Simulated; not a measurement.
# GaK4Sb8, a composed functional: a self-consistent calculation at fixed positions

Program: an electronic-structure code (development build), plane waves with its own PAW datasets. The cell is a known structure type with other elements put in, then strained and with its atoms displaced. It was generated, and needn't be a real material.

## Input

Lengths are in Å, energies in eV and positions fractional. Keys for the starting density, mixing and convergence are left out.

```yaml
crystal:
  lattice:
    - [0.026906, 5.684873, 5.667481]
    - [5.695023, 0.054374, 5.640013]
    - [5.713417, 5.6758, 0.03598]
  atoms:
    - { symbol: Ga, position: [0.991542, 0.011478, 0.00279] }
    - { symbol: K, position: [0.593647, 0.601364, 0.616405] }
    - { symbol: K, position: [0.161106, 0.615249, 0.623056] }
    - { symbol: K, position: [0.616884, 0.591246, 0.185569] }
    - { symbol: K, position: [0.612324, 0.182448, 0.600488] }
    - { symbol: Sb, position: [0.360594, 0.357868, 0.390843] }
    - { symbol: Sb, position: [0.895465, 0.37055, 0.372407] }
    - { symbol: Sb, position: [0.35957, 0.374779, 0.916048] }
    - { symbol: Sb, position: [0.371996, 0.89816, 0.363696] }
    - { symbol: Sb, position: [0.875133, 0.876135, 0.869108] }
    - { symbol: Sb, position: [0.425291, 0.867987, 0.853162] }
    - { symbol: Sb, position: [0.898056, 0.85584, 0.410954] }
    - { symbol: Sb, position: [0.836948, 0.404414, 0.896072] }
kpoints:
  mp_grid: { grid: [3, 3, 3], shift: [0.5, 0.5, 0.0] }
magnetization:
  spin_polarized: false
scf:
  occupations: { method: gaussian, width: 0.0707 }
  lower_state_search: "off"
hamiltonian:
  pseudopotentials: { kind: paw }
  xc: { exchange: r2scan, correlation: pbe }
basis:
  ecutwfc: 500
```

## Result

- Free energy: -61931.1674 eV per cell, -4763.9360 eV per atom (its zero depends on the PAW datasets)
- Energy extrapolated to zero smearing: -61931.1526 eV per cell
- Valence electrons: 169
- k-points at the start of the run: 14
- Spin: not polarised

Electrons near each atom are the smooth valence density's integral over a sphere (radii in Å: Ga 1.40, K 1.40, Sb 1.40). The spheres may overlap, only waves up to 11 Å⁻¹ are summed, and the values aren't ionic charges.

| Atom | Electrons |
|---|---|
| Ga 1 | 12.06 |
| K 2 | 8.27 |
| K 3 | 8.29 |
| K 4 | 8.29 |
| K 5 | 8.28 |
| Sb 6 | 13.01 |
| Sb 7 | 13.03 |
| Sb 8 | 12.98 |
| Sb 9 | 13.00 |
| Sb 10 | 13.08 |
| Sb 11 | 13.00 |
| Sb 12 | 13.05 |
| Sb 13 | 13.10 |

Long-wave Fourier components of the smooth valence density, as its integral over the cell times exp(-iG·r), in electrons:

| h k l | d, Å | Re | Im |
|---|---|---|---|
| 1 1 1 | 6.580 | -4.68 | -7.93 |
| 1 0 0 | 6.539 | -2.49 | 9.25 |
| 0 0 1 | 6.525 | -2.87 | 7.79 |
| 0 1 0 | 6.497 | -3.83 | 6.57 |
| 0 1 1 | 5.691 | 3.42 | -0.19 |
| 1 0 1 | 5.653 | 5.82 | 1.50 |
| 1 1 0 | 5.636 | 10.2 | 0.41 |
| 1 1 2 | 4.027 | 13.6 | 4.87 |
| 2 1 1 | 4.014 | 12.3 | -0.59 |
| 1 2 1 | 4.007 | 12.3 | -3.62 |
| 1 0 -1 | 4.001 | 11.8 | 6.72 |
| 1 -1 0 | 3.994 | 12.4 | -2.97 |
| 0 1 -1 | 3.969 | 13.0 | -2.79 |
| 1 2 2 | 3.439 | 14.5 | -5.27 |

This state isn't known to be the ground state.
